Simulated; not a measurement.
# S8W2Sc4, r2SCAN: a self-consistent calculation at fixed positions

Program: an electronic-structure code (development build), plane waves with its own PAW datasets. The cell is a slab in vacuum. It was generated, and needn't be a real material.

## Input

Lengths are in Å, energies in eV and positions fractional. Keys for the starting density, mixing and convergence are left out.

```yaml
crystal:
  lattice:
    - [7.498458, 0.0, 0.0]
    - [0.156622, -7.622292, 0.0]
    - [0.0, 0.0, 16.878692]
  atoms:
    - { symbol: S, position: [0.826475, 0.9321, 0.277064] }
    - { symbol: S, position: [0.059796, 0.202246, 0.120204] }
    - { symbol: S, position: [0.548144, 0.19297, 0.109451] }
    - { symbol: S, position: [0.808452, 0.426248, 0.269973] }
    - { symbol: S, position: [0.558929, 0.677113, 0.112988] }
    - { symbol: S, position: [0.289244, 0.431466, 0.270421] }
    - { symbol: S, position: [0.287608, 0.93013, 0.279232] }
    - { symbol: S, position: [0.050852, 0.6669, 0.117573] }
    - { symbol: W, position: [0.05471, 0.941631, 0.040489] }
    - { symbol: W, position: [0.559846, 0.941068, 0.194592] }
    - { symbol: Sc, position: [0.81017, 0.435219, 0.112791] }
    - { symbol: Sc, position: [0.061327, 0.692694, 0.273352] }
    - { symbol: Sc, position: [0.051958, 0.181181, 0.274173] }
    - { symbol: Sc, position: [0.305212, 0.434203, 0.120497] }
kpoints:
  mp_grid: { grid: [3, 3, 1], shift: [0.0, 0.5, 0.0] }
magnetization:
  spin_polarized: false
scf:
  occupations: { method: fermi_dirac }
  lower_state_search: "off"
hamiltonian:
  pseudopotentials: { kind: paw }
  xc: r2scan
basis:
  ecutwfc: 500
```

## Result

- Free energy: -36612.5698 eV per cell, -2615.1836 eV per atom (its zero depends on the PAW datasets)
- Energy extrapolated to zero smearing: -36612.3376 eV per cell
- Valence electrons: 120
- k-points at the start of the run: 5
- Spin: not polarised

Electrons near each atom are the smooth valence density's integral over a sphere (radii in Å: S 1.32, W 1.40, Sc 1.40). The spheres may overlap, only waves up to 11 Å⁻¹ are summed, and the values aren't ionic charges.

| Atom | Electrons |
|---|---|
| S 1 | 5.42 |
| S 2 | 5.50 |
| S 3 | 5.38 |
| S 4 | 5.27 |
| S 5 | 5.35 |
| S 6 | 5.33 |
| S 7 | 5.39 |
| S 8 | 5.47 |
| W 9 | 12.05 |
| W 10 | 12.15 |
| Sc 11 | 9.43 |
| Sc 12 | 9.43 |
| Sc 13 | 9.43 |
| Sc 14 | 9.48 |

Long-wave Fourier components of the smooth valence density, as its integral over the cell times exp(-iG·r), in electrons:

| h k l | d, Å | Re | Im |
|---|---|---|---|
| 0 0 1 | 16.879 | 44.6 | -90.5 |
| 0 0 2 | 8.439 | -34.0 | -43.4 |
| 0 1 0 | 7.622 | 4.56 | 0.67 |
| 1 0 0 | 7.497 | 20.0 | -7.11 |
| 0 1 1 | 6.947 | 0.18 | -1.67 |
| 0 1 -1 | 6.947 | 0.69 | 0.64 |
| 1 0 1 | 6.851 | -0.18 | -13.0 |
| 1 0 -1 | 6.851 | 8.87 | 10.8 |
| 0 1 2 | 5.657 | -3.94 | 6.58 |
| 0 1 -2 | 5.657 | 2.84 | -7.13 |
| 0 0 3 | 5.626 | -6.96 | 1.19 |
| 1 0 2 | 5.605 | 1.50 | 7.36 |
| 1 0 -2 | 5.605 | -3.51 | -5.19 |
| 1 1 0 | 5.401 | 0.51 | 0.27 |

This state isn't known to be the ground state.
